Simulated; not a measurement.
# O3ErCr, HSE06: a self-consistent calculation at fixed positions

Program: an electronic-structure code (development build), plane waves with its own PAW datasets. The cell is a known structure type with other elements put in, at an estimated volume. It was generated, and needn't be a real material.

## Input

Lengths are in Å, energies in eV and positions fractional. Keys for the starting density, mixing and convergence are left out.

```yaml
crystal:
  lattice:
    - [3.756684, 0.0, 0.0]
    - [0.0, 3.756684, 0.0]
    - [0.0, 0.0, 3.756684]
  atoms:
    - { symbol: O, position: [0.5, 0.5, 0.0] }
    - { symbol: O, position: [0.0, 0.5, 0.5] }
    - { symbol: O, position: [0.5, 0.0, 0.5] }
    - { symbol: Er, position: [0.0, 0.0, 0.0] }
    - { symbol: Cr, position: [0.5, 0.5, 0.5] }
kpoints:
  mp_grid: { grid: [3, 3, 3], shift: [0, 0, 0] }
magnetization:
  spin_polarized: false
scf:
  occupations: { method: fermi_dirac }
hamiltonian:
  pseudopotentials: { kind: paw }
  xc: hse06
basis:
  ecutwfc: 420
```

## Result

The hybrid ran on the mesh above. Its free energy and density were then corrected to a 5×5×5 mesh, by adding the change that a PBE run showed between the two meshes.

- Free energy: -17165.5421 eV per cell, -3433.1084 eV per atom (its zero depends on the PAW datasets)
- Valence electrons: 54
- Spin: not polarised

Electrons near each atom are the smooth valence density's integral over a sphere (radii in Å: O 0.95, Er 1.40, Cr 1.40). The spheres may overlap, only waves up to 11 Å⁻¹ are summed, and the values aren't ionic charges.

| Atom | Electrons |
|---|---|
| O 1 | 5.80 |
| O 2 | 5.82 |
| O 3 | 5.80 |
| Er 4 | 19.91 |
| Cr 5 | 15.12 |

Long-wave Fourier components of the smooth valence density, as the integral over the cell of the density times exp(-iG·r), in electrons:

| h k l | d, Å | Re | Im |
|---|---|---|---|
| 0 0 1 | 3.757 | 0.94 | 0.00 |
| 0 1 0 | 3.757 | 0.94 | 0.00 |
| 1 0 0 | 3.757 | 1.08 | 0.00 |
| 0 1 1 | 2.656 | 17.9 | 0.00 |
| 0 1 -1 | 2.656 | 17.6 | 0.00 |
| 1 0 1 | 2.656 | 17.7 | 0.00 |
| 1 0 -1 | 2.656 | 17.7 | 0.00 |
| 1 1 0 | 2.656 | 17.7 | 0.00 |
| 1 -1 0 | 2.656 | 17.7 | 0.00 |
| 1 1 1 | 2.169 | 14.3 | 0.00 |
| 1 1 -1 | 2.169 | 14.4 | 0.00 |
| 1 -1 1 | 2.169 | 14.4 | 0.00 |
| 1 -1 -1 | 2.169 | 14.3 | 0.00 |
| 0 0 2 | 1.878 | 24.0 | 0.00 |

A later search on this cell and these settings reached a lower state, so the state above isn't the ground state. Spin polarisation was switched off, and a magnetic state may lie much lower.
